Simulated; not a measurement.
# Ni2F4, PBE: a self-consistent calculation at fixed positions

Program: an electronic-structure code (development build), plane waves with its own PAW datasets. The cell is a known structure type with other elements put in, at an estimated volume. It was generated, and needn't be a real material.

## Input

Lengths are in Å, energies in eV and positions fractional. Keys for the starting density, mixing and convergence are left out.

```yaml
crystal:
  lattice:
    - [4.78633522, 0.0, 0.0]
    - [0.0, 4.78633522, 0.0]
    - [0.0, 0.0, 3.14630548]
  atoms:
    - { symbol: Ni, position: [0.0, 0.0, 0.0], spin: 2.0 }
    - { symbol: Ni, position: [0.5, 0.5, 0.5], spin: -2.0 }
    - { symbol: F, position: [0.304, 0.304, 0.0] }
    - { symbol: F, position: [0.696, 0.696, 0.0] }
    - { symbol: F, position: [0.804, 0.196, 0.5] }
    - { symbol: F, position: [0.196, 0.804, 0.5] }
kpoints:
  mp_grid: { grid: [4, 4, 6], shift: [0.0, 0.0, 0.0] }
magnetization:
  spin_polarized: true
scf:
  occupations: { method: fermi_dirac }
hamiltonian:
  pseudopotentials: { kind: paw }
  xc: pbe
basis:
  ecutwfc: 420
```

## Result

- Free energy: -14912.0214 eV per cell, -2485.3369 eV per atom (its zero depends on the PAW datasets)
- Energy extrapolated to zero smearing: -14912.0208 eV per cell
- Valence electrons: 64
- k-points at the start of the run: 28
- Spin: collinear
- Total spin moment of the cell: about 0.0 μB

Electrons near each atom are the smooth valence density's integral over a sphere (radii in Å: Ni 1.38, F 0.96). The spheres may overlap, only waves up to 11 Å⁻¹ are summed, and the values aren't ionic charges. The spin moments are the program's own, from other spheres that don't overlap.

| Atom | Electrons | Spin moment, μB |
|---|---|---|
| Ni 1 | 17.36 | 1.62 |
| Ni 2 | 17.36 | -1.62 |
| F 3 | 6.71 | -0.04 |
| F 4 | 6.71 | -0.04 |
| F 5 | 6.71 | 0.04 |
| F 6 | 6.71 | 0.04 |

Long-wave Fourier components of the smooth valence density, as its integral over the cell times exp(-iG·r), in electrons:

| h k l | d, Å | Re | Im |
|---|---|---|---|
| 1 1 0 | 3.385 | 30.6 | 0.00 |
| 1 -1 0 | 3.385 | 30.6 | 0.00 |
| 0 1 1 | 2.629 | 18.4 | 0.00 |
| 0 1 -1 | 2.629 | 18.4 | 0.00 |
| 1 0 1 | 2.629 | 18.4 | 0.00 |
| 1 0 -1 | 2.629 | 18.4 | 0.00 |
| 0 2 0 | 2.393 | 9.24 | 0.00 |
| 2 0 0 | 2.393 | 9.24 | 0.00 |
| 1 1 1 | 2.304 | -16.2 | 0.00 |
| 1 1 -1 | 2.304 | -16.2 | 0.00 |
| 1 -1 1 | 2.304 | 16.2 | 0.00 |
| 1 -1 -1 | 2.304 | 16.2 | 0.00 |
| 1 2 0 | 2.140 | 10.1 | 0.00 |
| 1 -2 0 | 2.140 | -10.1 | 0.00 |

This state isn't known to be the ground state.
